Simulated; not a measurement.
# Zr2Si2N8, a composed functional: a self-consistent calculation at fixed positions

Program: an electronic-structure code (development build), plane waves with its own PAW datasets. The cell is a known structure type with other elements put in, at an estimated volume. It was generated, and needn't be a real material.

## Input

Lengths are in Å, energies in eV and positions fractional. Keys for the starting density, mixing and convergence are left out.

```yaml
crystal:
  lattice:
    - [-3.369087, 3.369087, 3.050451]
    - [3.369087, -3.369087, 3.050451]
    - [3.369087, 3.369087, -3.050451]
  atoms:
    - { symbol: Zr, position: [0.875, 0.125, 0.75] }
    - { symbol: Zr, position: [0.125, 0.875, 0.25] }
    - { symbol: Si, position: [0.625, 0.375, 0.25] }
    - { symbol: Si, position: [0.375, 0.625, 0.75] }
    - { symbol: "N", position: [0.2611, 0.1951, 0.066] }
    - { symbol: "N", position: [0.1951, 0.6291, 0.934] }
    - { symbol: "N", position: [0.6291, 0.1951, 0.434] }
    - { symbol: "N", position: [0.1951, 0.2611, 0.566] }
    - { symbol: "N", position: [0.7389, 0.8049, 0.934] }
    - { symbol: "N", position: [0.8049, 0.7389, 0.434] }
    - { symbol: "N", position: [0.3709, 0.8049, 0.566] }
    - { symbol: "N", position: [0.8049, 0.3709, 0.066] }
kpoints:
  mp_grid: { grid: [4, 4, 4], shift: [0.5, 0.5, 0.5] }
magnetization:
  spin_polarized: false
scf:
  occupations: { method: fermi_dirac }
  lower_state_search: "off"
hamiltonian:
  pseudopotentials: { kind: paw }
  xc:
    exchange: { pbe: { weight: 1.0, kappa: 0.818, mu: 0.1281 } }
    correlation: { pbe: { weight: 1.0, beta: 0.0827 } }
basis:
  ecutwfc: 420
```

## Result

- Free energy: -12493.0182 eV per cell, -1041.0848 eV per atom (its zero depends on the PAW datasets)
- Energy extrapolated to zero smearing: -12492.8338 eV per cell
- Valence electrons: 72
- k-points at the start of the run: 11
- Spin: not polarised

Electrons near each atom are the smooth valence density's integral over a sphere (radii in Å: Zr 1.40, Si 1.40, N 1.02). The spheres may overlap, only waves up to 11 Å⁻¹ are summed, and the values aren't ionic charges.

| Atom | Electrons |
|---|---|
| Zr 1 | 10.38 |
| Zr 2 | 10.38 |
| Si 3 | 6.68 |
| Si 4 | 6.68 |
| N 5 | 4.86 |
| N 6 | 4.86 |
| N 7 | 4.86 |
| N 8 | 4.86 |
| N 9 | 4.86 |
| N 10 | 4.86 |
| N 11 | 4.86 |
| N 12 | 4.86 |

Long-wave Fourier components of the smooth valence density, as its integral over the cell times exp(-iG·r), in electrons:

| h k l | d, Å | Re | Im |
|---|---|---|---|
| 0 1 0 | 4.522 | 8.09 | 0.00 |
| 0 1 -1 | 4.522 | -8.09 | 0.00 |
| 1 0 0 | 4.522 | 8.09 | 0.00 |
| 1 0 -1 | 4.522 | 8.09 | 0.00 |
| 1 -1 1 | 3.369 | -20.7 | 0.00 |
| 1 -1 -1 | 3.369 | 20.7 | 0.00 |
| 0 1 1 | 2.702 | -1.26 | 0.00 |
| 0 1 -2 | 2.702 | 1.26 | 0.00 |
| 1 0 1 | 2.702 | 1.26 | 0.00 |
| 1 0 -2 | 2.702 | 1.26 | 0.00 |
| 1 -2 0 | 2.702 | 1.26 | 0.00 |
| 1 -2 1 | 2.702 | 1.26 | 0.00 |
| 2 -1 0 | 2.702 | 1.26 | 0.00 |
| 2 -1 -1 | 2.702 | -1.26 | 0.00 |

This state isn't known to be the ground state.
